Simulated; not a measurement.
# B4Tm2P4, a composed functional: a self-consistent calculation at fixed positions

Program: an electronic-structure code (development build), plane waves with its own PAW datasets. The cell is a known structure type with other elements put in, then strained and with its atoms displaced. It was generated, and needn't be a real material.

## Input

Lengths are in Å, energies in eV and positions fractional. Keys for the starting density, mixing and convergence are left out.

```yaml
crystal:
  lattice:
    - [5.808024, 0.000672, 0.014234]
    - [0.000672, 5.785605, -0.004654]
    - [0.009285, -0.003035, 3.776841]
  atoms:
    - { symbol: B, position: [0.359406, 0.857405, 0.502449] }
    - { symbol: B, position: [0.136027, 0.364988, 0.48896] }
    - { symbol: B, position: [0.648655, 0.141476, 0.499925] }
    - { symbol: B, position: [0.849937, 0.642381, 0.501525] }
    - { symbol: Tm, position: [0.010199, 0.999154, 0.998099] }
    - { symbol: Tm, position: [0.490547, 0.495645, 0.996839] }
    - { symbol: P, position: [0.157541, 0.648818, 0.501014] }
    - { symbol: P, position: [0.346565, 0.169707, 0.502928] }
    - { symbol: P, position: [0.843596, 0.335543, 0.495635] }
    - { symbol: P, position: [0.66723, 0.848096, 0.514004] }
kpoints:
  mp_grid: { grid: [3, 3, 5], shift: [0.5, 0.0, 0.5] }
magnetization:
  spin_polarized: false
scf:
  occupations: { method: fermi_dirac }
  lower_state_search: "off"
hamiltonian:
  pseudopotentials: { kind: paw }
  xc: { exchange: pbe, correlation: pbe }
basis:
  ecutwfc: 420
```

## Result

- Free energy: -29465.3990 eV per cell, -2946.5399 eV per atom (its zero depends on the PAW datasets)
- Energy extrapolated to zero smearing: -29465.1490 eV per cell
- Valence electrons: 78
- k-points at the start of the run: 23
- Spin: not polarised

Electrons near each atom are the smooth valence density's integral over a sphere (radii in Å: B 1.15, Tm 1.40, P 1.39). The spheres may overlap, only waves up to 11 Å⁻¹ are summed, and the values aren't ionic charges.

| Atom | Electrons |
|---|---|
| B 1 | 3.80 |
| B 2 | 4.16 |
| B 3 | 4.11 |
| B 4 | 3.98 |
| Tm 5 | 21.07 |
| Tm 6 | 21.08 |
| P 7 | 6.05 |
| P 8 | 5.89 |
| P 9 | 6.09 |
| P 10 | 6.06 |

Long-wave Fourier components of the smooth valence density, as its integral over the cell times exp(-iG·r), in electrons:

| h k l | d, Å | Re | Im |
|---|---|---|---|
| 1 0 0 | 5.808 | 0.17 | -2.15 |
| 0 1 0 | 5.786 | -0.25 | -0.80 |
| 1 1 0 | 4.099 | 29.8 | 1.11 |
| 1 -1 0 | 4.098 | 29.9 | -0.16 |
| 0 0 1 | 3.777 | 17.4 | 0.71 |
| 1 0 1 | 3.173 | -0.24 | -2.62 |
| 0 1 -1 | 3.165 | 0.46 | -0.26 |
| 0 1 1 | 3.160 | -0.10 | -0.07 |
| 1 0 -1 | 3.159 | -0.02 | -1.92 |
| 2 0 0 | 2.904 | 26.6 | -0.05 |
| 0 2 0 | 2.893 | 27.0 | 1.06 |
| 1 -1 1 | 2.784 | 34.0 | -0.34 |
| 1 1 1 | 2.781 | 33.9 | 0.50 |
| 1 1 -1 | 2.774 | 34.0 | -0.29 |

This state isn't known to be the ground state.
